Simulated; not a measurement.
# Cr12Pt4, a composed functional: a self-consistent calculation at fixed positions

Program: an electronic-structure code (development build), plane waves with its own PAW datasets. The cell is a slab in vacuum. It was generated, and needn't be a real material.

## Input

Lengths are in Å, energies in eV and positions fractional. Keys for the starting density, mixing and convergence are left out.

```yaml
crystal:
  lattice:
    - [4.616246, 0.0, 0.0]
    - [0.215843, -4.505112, 0.0]
    - [0.0, 0.0, 25.17064128]
  atoms:
    - { symbol: Cr, position: [0.517064, 0.012883, 0.3809732] }
    - { symbol: Cr, position: [0.549549, 0.061329, 0.56188508] }
    - { symbol: Cr, position: [0.009169, 0.783647, 0.42598949] }
    - { symbol: Cr, position: [0.010377, 0.822393, 0.60864031] }
    - { symbol: Cr, position: [0.492162, 0.038111, 0.47421515] }
    - { symbol: Cr, position: [0.54259, 0.04567, 0.66230499] }
    - { symbol: Cr, position: [0.010408, 0.307675, 0.43173741] }
    - { symbol: Cr, position: [0.033074, 0.299439, 0.61639146] }
    - { symbol: Cr, position: [0.763372, 0.469645, 0.33769501] }
    - { symbol: Cr, position: [0.749962, 0.550553, 0.51805727] }
    - { symbol: Cr, position: [0.2428, 0.522565, 0.34013929] }
    - { symbol: Cr, position: [0.28246, 0.53569, 0.52233475] }
    - { symbol: Pt, position: [0.983134, 0.034152, 0.34004839] }
    - { symbol: Pt, position: [0.022223, 0.044411, 0.5155768] }
    - { symbol: Pt, position: [0.495517, 0.548467, 0.430421] }
    - { symbol: Pt, position: [0.503922, 0.600753, 0.61249189] }
kpoints:
  mp_grid: { grid: [4, 4, 1], shift: [0.0, 0.0, 0.0] }
magnetization:
  spin_polarized: false
scf:
  occupations: { method: fermi_dirac }
  lower_state_search: "off"
hamiltonian:
  pseudopotentials: { kind: paw }
  xc: { exchange: { b88: 0.63, rpw86: 0.37 }, correlation: pbe }
efield:
  axis: 3
  dipole_correction: true
basis:
  ecutwfc: 420
```

## Result

- Free energy: -90983.0695 eV per cell, -5686.4418 eV per atom (its zero depends on the PAW datasets)
- Energy extrapolated to zero smearing: -90982.6542 eV per cell
- Valence electrons: 240
- k-points at the start of the run: 10
- Spin: not polarised

Electrons near each atom are the smooth valence density's integral over a sphere (radii in Å: Cr 1.40, Pt 1.40). The spheres may overlap, only waves up to 11 Å⁻¹ are summed, and the values aren't ionic charges.

| Atom | Electrons |
|---|---|
| Cr 1 | 13.85 |
| Cr 2 | 14.03 |
| Cr 3 | 14.24 |
| Cr 4 | 13.94 |
| Cr 5 | 14.22 |
| Cr 6 | 13.23 |
| Cr 7 | 14.21 |
| Cr 8 | 13.64 |
| Cr 9 | 14.02 |
| Cr 10 | 14.10 |
| Cr 11 | 13.74 |
| Cr 12 | 14.15 |
| Pt 13 | 17.44 |
| Pt 14 | 17.60 |
| Pt 15 | 17.63 |
| Pt 16 | 17.37 |

Long-wave Fourier components of the smooth valence density, as the integral over the cell of the density times exp(-iG·r), in electrons:

| h k l | d, Å | Re | Im |
|---|---|---|---|
| 0 0 1 | 25.171 | -190 | -17.9 |
| 0 0 2 | 12.585 | 76.9 | 16.7 |
| 0 0 3 | 8.390 | 19.0 | 1.43 |
| 0 0 4 | 6.293 | -45.9 | -15.8 |
| 0 0 5 | 5.034 | 15.5 | 10.1 |
| 1 0 0 | 4.611 | -0.20 | 2.36 |
| 1 0 1 | 4.535 | 0.99 | -14.8 |
| 1 0 -1 | 4.535 | 1.60 | 13.9 |
| 0 1 0 | 4.505 | 1.91 | 0.01 |
| 0 1 1 | 4.435 | -3.27 | 7.74 |
| 0 1 -1 | 4.435 | 1.53 | -11.0 |
| 1 0 2 | 4.330 | -2.47 | 9.67 |
| 1 0 -2 | 4.330 | -3.87 | -16.0 |
| 0 1 2 | 4.242 | 2.14 | -4.83 |

This state isn't known to be the ground state. Spin polarisation was switched off, and a magnetic state may lie much lower.
